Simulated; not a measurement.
# Ni2P2, r2SCAN +U: a self-consistent calculation at fixed positions

Program: an electronic-structure code (development build), plane waves with its own PAW datasets. The cell is a known structure type with other elements put in, at an estimated volume. It was generated, and needn't be a real material.

## Input

Lengths are in Å, energies in eV and positions fractional. Keys for the starting density, mixing and convergence are left out.

```yaml
crystal:
  lattice:
    - [2.60418421, 2.60418421, 0.0]
    - [-2.60418421, 2.60418421, 0.0]
    - [0.0, 0.0, 5.20836841]
  atoms:
    - { symbol: Ni, position: [0.0, 0.0, 0.0], spin: 3.0 }
    - { symbol: Ni, position: [0.5, 0.5, 0.5], spin: 3.0 }
    - { symbol: P, position: [0.5, 0.0, 0.25] }
    - { symbol: P, position: [0.0, 0.5, 0.75] }
kpoints:
  mp_grid: { grid: [5, 5, 4], shift: [0.0, 0.0, 0.5] }
magnetization:
  spin_polarized: true
scf:
  occupations: { method: fermi_dirac, width: 0.0417 }
hamiltonian:
  pseudopotentials: { kind: paw }
  xc: r2scan
  hubbard:
    projectors: all-electron-ortho-atomic
    sites: [{ species: Ni, l: d, u_eff: 4.51 }]
basis:
  ecutwfc: 500
```

## Result

- Free energy: -13204.7127 eV per cell, -3301.1782 eV per atom (its zero depends on the PAW datasets)
- Energy extrapolated to zero smearing: -13204.7048 eV per cell
- Valence electrons: 46
- k-points at the start of the run: 50 (the crystal's symmetry wasn't imposed)
- Spin: collinear
- Total spin moment of the cell: about 1.4 μB

Electrons near each atom are the smooth valence density's integral over a sphere (radii in Å: Ni 1.38, P 1.39). The spheres may overlap, only waves up to 11 Å⁻¹ are summed, and the values aren't ionic charges. The spin moments are the program's own, from other spheres that don't overlap.

| Atom | Electrons | Spin moment, μB |
|---|---|---|
| Ni 1 | 17.89 | 0.83 |
| Ni 2 | 17.89 | 0.83 |
| P 3 | 4.68 | -0.10 |
| P 4 | 4.68 | -0.10 |

Long-wave Fourier components of the smooth valence density, as its integral over the cell times exp(-iG·r), in electrons:

| h k l | d, Å | Re | Im |
|---|---|---|---|
| 0 1 1 | 3.007 | 27.1 | -3.49 |
| 0 1 -1 | 3.007 | 27.3 | 3.36 |
| 1 0 1 | 3.007 | 27.1 | 3.49 |
| 1 0 -1 | 3.007 | 27.1 | -3.49 |
| 1 1 0 | 2.604 | 22.8 | -0.07 |
| 1 -1 0 | 2.604 | 22.8 | 0.07 |
| 0 0 2 | 2.604 | 22.8 | 0.06 |
| 0 2 0 | 1.841 | 19.8 | 0.03 |
| 2 0 0 | 1.841 | 19.7 | 0.00 |
| 1 1 2 | 1.841 | 19.6 | 0.00 |
| 1 1 -2 | 1.841 | 19.8 | 0.03 |
| 1 -1 2 | 1.841 | 19.8 | -0.03 |
| 1 -1 -2 | 1.841 | 19.6 | 0.00 |
| 1 2 1 | 1.570 | 16.5 | -0.36 |

This state isn't known to be the ground state.
